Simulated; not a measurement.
# Rb2S2, a composed functional: a self-consistent calculation at fixed positions

Program: an electronic-structure code (development build), plane waves with its own PAW datasets. The cell is a known structure type with other elements put in, at an estimated volume. It was generated, and needn't be a real material.

## Input

Lengths are in Å, energies in eV and positions fractional. Keys for the starting density, mixing and convergence are left out.

```yaml
crystal:
  lattice:
    - [0.0, 0.0, 5.168322]
    - [3.453451, -4.748988, 2.584161]
    - [3.453451, 4.748988, -2.584161]
  atoms:
    - { symbol: Rb, position: [0.7187, 0.7813, 0.2187] }
    - { symbol: Rb, position: [0.2813, 0.2187, 0.7813] }
    - { symbol: S, position: [0.0, 0.1505, 0.1505] }
    - { symbol: S, position: [0.0, 0.8495, 0.8495] }
kpoints:
  mp_grid: { grid: [4, 3, 3], shift: [0.5, 0.5, 0.5] }
magnetization:
  spin_polarized: false
scf:
  occupations: { method: fermi_dirac }
  lower_state_search: "off"
hamiltonian:
  pseudopotentials: { kind: paw }
  xc: { exchange: r2scan, correlation: pbesol }
basis:
  ecutwfc: 500
```

## Result

- Free energy: -8390.7216 eV per cell, -2097.6804 eV per atom (its zero depends on the PAW datasets)
- Energy extrapolated to zero smearing: -8390.7216 eV per cell
- Valence electrons: 30
- k-points at the start of the run: 12
- Spin: not polarised

Electrons near each atom are the smooth valence density's integral over a sphere (radii in Å: Rb 1.40, S 1.32). The spheres may overlap, only waves up to 11 Å⁻¹ are summed, and the values aren't ionic charges.

| Atom | Electrons |
|---|---|
| Rb 1 | 7.46 |
| Rb 2 | 7.46 |
| S 3 | 5.41 |
| S 4 | 5.41 |

Long-wave Fourier components of the smooth valence density, as its integral over the cell times exp(-iG·r), in electrons:

| h k l | d, Å | Re | Im |
|---|---|---|---|
| 0 0 1 | 5.586 | 8.46 | 0.00 |
| 0 1 0 | 5.586 | 8.46 | 0.00 |
| 0 1 -1 | 4.749 | -2.62 | 0.00 |
| 1 0 0 | 4.540 | 6.24 | 0.00 |
| 1 1 -1 | 4.540 | 6.24 | 0.00 |
| 1 0 -1 | 4.138 | -6.83 | 0.00 |
| 1 1 0 | 4.138 | -6.83 | 0.00 |
| 0 1 1 | 3.454 | 7.21 | 0.00 |
| 1 0 1 | 3.120 | 11.4 | 0.00 |
| 1 1 -2 | 3.120 | 11.4 | 0.00 |
| 1 2 -1 | 3.120 | 11.4 | 0.00 |
| 1 -1 0 | 3.120 | 11.4 | 0.00 |
| 0 1 -2 | 2.878 | -1.71 | 0.00 |
| 0 2 -1 | 2.878 | -1.71 | 0.00 |

This state isn't known to be the ground state.
